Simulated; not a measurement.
# Y2Na2S4Ag2Bi2Se4, PBE: a self-consistent calculation at fixed positions

Program: an electronic-structure code (development build), plane waves with its own PAW datasets. The cell is a stack of two films. It was generated, and needn't be a real material.

## Input

Lengths are in Å, energies in eV and positions fractional. Keys for the starting density, mixing and convergence are left out.

```yaml
crystal:
  lattice:
    - [4.030144, -0.123475, -0.0607]
    - [-1.811026, -6.754562, 0.067074]
    - [-0.213139, -0.078034, 13.745333]
  atoms:
    - { symbol: "Y", position: [0.427054, 0.979055, 0.039278] }
    - { symbol: "Y", position: [0.850827, 0.826831, 0.274609] }
    - { symbol: Na, position: [0.166091, 0.424263, 0.138664] }
    - { symbol: Na, position: [0.595189, 0.318279, 0.368328] }
    - { symbol: S, position: [0.460837, 0.099296, 0.210456] }
    - { symbol: S, position: [0.94594, 0.014667, 0.443212] }
    - { symbol: S, position: [0.835036, 0.7037, 0.081628] }
    - { symbol: S, position: [0.24802, 0.649929, 0.333429] }
    - { symbol: Ag, position: [0.852126, 0.408711, 0.638642] }
    - { symbol: Ag, position: [0.44402, 0.491044, 0.910323] }
    - { symbol: Bi, position: [0.552915, 0.853315, 0.509088] }
    - { symbol: Bi, position: [0.120076, 0.927707, 0.763157] }
    - { symbol: Se, position: [0.198207, 0.112746, 0.575168] }
    - { symbol: Se, position: [0.72905, 0.261893, 0.83568] }
    - { symbol: Se, position: [0.407878, 0.623762, 0.701086] }
    - { symbol: Se, position: [0.026242, 0.72117, 0.960694] }
kpoints:
  mp_grid: { grid: [5, 3, 2], shift: [0.0, 0.0, 0.5] }
magnetization:
  spin_polarized: false
scf:
  occupations: { method: fermi_dirac }
  lower_state_search: "off"
hamiltonian:
  pseudopotentials: { kind: paw }
  xc: pbe
basis:
  ecutwfc: 420
```

## Result

- Free energy: -76128.2445 eV per cell, -4758.0153 eV per atom (its zero depends on the PAW datasets)
- Energy extrapolated to zero smearing: -76128.1200 eV per cell
- Valence electrons: 196
- k-points at the start of the run: 15
- Spin: not polarised

Electrons near each atom are the smooth valence density's integral over a sphere (radii in Å: Y 1.40, Na 1.40, S 1.32, Ag 1.40, Bi 1.40, Se 1.40). The spheres may overlap, only waves up to 11 Å⁻¹ are summed, and the values aren't ionic charges.

| Atom | Electrons |
|---|---|
| Y 1 | 9.12 |
| Y 2 | 9.09 |
| Na 3 | 8.25 |
| Na 4 | 8.23 |
| S 5 | 5.43 |
| S 6 | 6.36 |
| S 7 | 6.08 |
| S 8 | 5.51 |
| Ag 9 | 17.99 |
| Ag 10 | 18.12 |
| Bi 11 | 13.41 |
| Bi 12 | 12.71 |
| Se 13 | 15.30 |
| Se 14 | 14.94 |
| Se 15 | 15.00 |
| Se 16 | 15.96 |

Long-wave Fourier components of the smooth valence density, as its integral over the cell times exp(-iG·r), in electrons:

| h k l | d, Å | Re | Im |
|---|---|---|---|
| 0 0 1 | 13.740 | 1.47 | 37.2 |
| 0 0 2 | 6.870 | 3.58 | -1.71 |
| 0 1 0 | 6.806 | -8.24 | 9.69 |
| 0 1 1 | 6.130 | -11.6 | -4.00 |
| 0 1 -1 | 6.069 | -26.9 | 26.9 |
| 0 1 2 | 4.866 | 7.83 | 4.09 |
| 0 1 -2 | 4.805 | 12.1 | 12.3 |
| 0 0 3 | 4.580 | 11.1 | 18.0 |
| 1 0 0 | 3.924 | -5.67 | -5.31 |
| 0 1 3 | 3.822 | -14.9 | 8.26 |
| 1 0 -1 | 3.800 | -1.76 | -5.78 |
| 1 -1 0 | 3.796 | -3.51 | -13.9 |
| 0 1 -3 | 3.778 | -30.1 | 31.3 |
| 1 0 1 | 3.746 | 3.35 | -6.03 |

This state isn't known to be the ground state.
